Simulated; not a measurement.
# H5Si5Ga5Ca5, PBE: a self-consistent calculation at fixed positions

Program: an electronic-structure code (development build), plane waves with its own PAW datasets. The cell is a slab in vacuum. It was generated, and needn't be a real material.

## Input

Lengths are in Å, energies in eV and positions fractional. Keys for the starting density, mixing and convergence are left out.

```yaml
crystal:
  lattice:
    - [4.532512, 0.0, 0.0]
    - [0.231574, 3.950424, 0.0]
    - [0.0, 0.0, 33.50102204]
  atoms:
    - { symbol: H, position: [0.902258, 0.565806, 0.29159571] }
    - { symbol: H, position: [0.888037, 0.052888, 0.39672185] }
    - { symbol: H, position: [0.897675, 0.493746, 0.50095387] }
    - { symbol: H, position: [0.863438, 0.979399, 0.60659205] }
    - { symbol: H, position: [0.83885, 0.440573, 0.71326915] }
    - { symbol: Si, position: [0.418417, 0.064052, 0.32674272] }
    - { symbol: Si, position: [0.381477, 0.541776, 0.43210002] }
    - { symbol: Si, position: [0.381547, 0.990202, 0.53819529] }
    - { symbol: Si, position: [0.346311, 0.478792, 0.64100633] }
    - { symbol: Si, position: [0.332069, 0.942661, 0.7462764] }
    - { symbol: Ga, position: [0.547386, 0.564322, 0.28966791] }
    - { symbol: Ga, position: [0.533643, 0.037263, 0.39670004] }
    - { symbol: Ga, position: [0.513898, 0.496469, 0.4999542] }
    - { symbol: Ga, position: [0.471078, 0.993242, 0.60553394] }
    - { symbol: Ga, position: [0.475677, 0.452069, 0.71020299] }
    - { symbol: Ca, position: [0.003445, 0.085105, 0.2537236] }
    - { symbol: Ca, position: [0.965732, 0.542431, 0.35967931] }
    - { symbol: Ca, position: [0.935058, 0.026458, 0.46616363] }
    - { symbol: Ca, position: [0.942987, 0.472153, 0.57291662] }
    - { symbol: Ca, position: [0.914571, 0.949058, 0.68022527] }
kpoints:
  mp_grid: { grid: [4, 5, 1], shift: [0.0, 0.0, 0.0] }
magnetization:
  spin_polarized: false
scf:
  occupations: { method: fermi_dirac, width: 0.0156 }
  lower_state_search: "off"
hamiltonian:
  pseudopotentials: { kind: paw }
  xc: pbe
efield:
  axis: 3
  dipole_correction: true
  amplitude: 0.004
basis:
  ecutwfc: 420
```

## Result

- Free energy: -31260.5205 eV per cell, -1563.0260 eV per atom (its zero depends on the PAW datasets)
- Energy extrapolated to zero smearing: -31260.5170 eV per cell
- Valence electrons: 140
- k-points at the start of the run: 11
- Spin: not polarised

Electrons near each atom are the smooth valence density's integral over a sphere (radii in Å: H 0.66, Si 1.40, Ga 1.40, Ca 1.40). The spheres may overlap, only waves up to 11 Å⁻¹ are summed, and the values aren't ionic charges.

| Atom | Electrons |
|---|---|
| H 1 | 0.70 |
| H 2 | 0.70 |
| H 3 | 0.68 |
| H 4 | 0.67 |
| H 5 | 0.67 |
| Si 6 | 3.45 |
| Si 7 | 3.48 |
| Si 8 | 3.50 |
| Si 9 | 3.49 |
| Si 10 | 3.07 |
| Ga 11 | 12.34 |
| Ga 12 | 12.49 |
| Ga 13 | 12.40 |
| Ga 14 | 12.47 |
| Ga 15 | 12.46 |
| Ca 16 | 8.37 |
| Ca 17 | 8.51 |
| Ca 18 | 8.53 |
| Ca 19 | 8.53 |
| Ca 20 | 8.51 |

Long-wave Fourier components of the smooth valence density, as its integral over the cell times exp(-iG·r), in electrons:

| h k l | d, Å | Re | Im |
|---|---|---|---|
| 0 0 1 | 33.501 | -84.2 | -3.31 |
| 0 0 2 | 16.750 | -7.26 | -0.84 |
| 0 0 3 | 11.167 | 27.4 | 3.34 |
| 0 0 4 | 8.375 | 7.69 | 2.22 |
| 0 0 5 | 6.700 | -16.8 | -4.56 |
| 0 0 6 | 5.583 | -8.78 | -2.64 |
| 0 0 7 | 4.786 | 15.7 | 4.71 |
| 1 0 0 | 4.525 | -23.6 | 8.12 |
| 1 0 1 | 4.484 | 21.8 | -12.3 |
| 1 0 -1 | 4.484 | 9.36 | -0.30 |
| 1 0 2 | 4.368 | -4.50 | 1.42 |
| 1 0 -2 | 4.368 | 4.54 | 2.00 |
| 1 0 3 | 4.194 | -6.06 | 7.43 |
| 1 0 -3 | 4.194 | -6.51 | -4.01 |

This state isn't known to be the ground state.
